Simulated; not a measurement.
# Pb2I4, PBE: a self-consistent calculation at fixed positions

Program: an electronic-structure code (development build), plane waves with its own PAW datasets. The cell is a slab in vacuum. It was generated, and needn't be a real material.

## Input

Lengths are in Å, energies in eV and positions fractional. Keys for the starting density, mixing and convergence are left out.

```yaml
crystal:
  lattice:
    - [4.582458, 0.0, 0.0]
    - [-0.040107, -7.031343, 0.0]
    - [0.0, 0.0, 23.33266465]
  atoms:
    - { symbol: Pb, position: [0.656161, 0.019486, 0.46374519] }
    - { symbol: Pb, position: [0.277204, 0.055579, 0.63570385] }
    - { symbol: I, position: [0.149234, 0.282238, 0.41814639] }
    - { symbol: I, position: [0.742454, 0.313434, 0.57990675] }
    - { symbol: I, position: [0.611013, 0.740295, 0.36429615] }
    - { symbol: I, position: [0.180273, 0.757517, 0.53052491] }
kpoints:
  mp_grid: { grid: [4, 3, 1], shift: [0.0, 0.5, 0.0] }
magnetization:
  spin_polarized: false
scf:
  occupations: { method: methfessel_paxton, width: 0.0572 }
  lower_state_search: "off"
hamiltonian:
  pseudopotentials: { kind: paw }
  xc: pbe
efield:
  axis: 3
  dipole_correction: true
basis:
  ecutwfc: 420
```

## Result

- Free energy: -53866.2653 eV per cell, -8977.7109 eV per atom (its zero depends on the PAW datasets)
- Energy extrapolated to zero smearing: -53866.2644 eV per cell
- Valence electrons: 96
- k-points at the start of the run: 7
- Spin: not polarised

Electrons near each atom are the smooth valence density's integral over a sphere (radii in Å: Pb 1.40, I 1.40). The spheres may overlap, only waves up to 11 Å⁻¹ are summed, and the values aren't ionic charges.

| Atom | Electrons |
|---|---|
| Pb 1 | 11.86 |
| Pb 2 | 11.81 |
| I 3 | 15.04 |
| I 4 | 15.01 |
| I 5 | 15.01 |
| I 6 | 15.02 |

Long-wave Fourier components of the smooth valence density, as its integral over the cell times exp(-iG·r), in electrons:

| h k l | d, Å | Re | Im |
|---|---|---|---|
| 0 0 1 | 23.333 | -79.5 | -2.51 |
| 0 0 2 | 11.666 | 40.3 | 3.08 |
| 0 0 3 | 7.778 | -0.77 | -1.12 |
| 0 1 0 | 7.031 | 14.1 | -4.09 |
| 0 1 1 | 6.732 | -0.57 | 9.62 |
| 0 1 -1 | 6.732 | -21.9 | -0.78 |
| 0 1 2 | 6.022 | -6.42 | -8.30 |
| 0 1 -2 | 6.022 | 16.5 | 0.74 |
| 0 0 4 | 5.833 | -20.6 | -2.24 |
| 0 1 3 | 5.216 | -0.27 | -3.79 |
| 0 1 -3 | 5.216 | -1.20 | 2.00 |
| 0 0 5 | 4.667 | 20.5 | 4.95 |
| 1 0 0 | 4.582 | -4.72 | -2.54 |
| 1 0 1 | 4.497 | 8.01 | 6.74 |

This state isn't known to be the ground state.
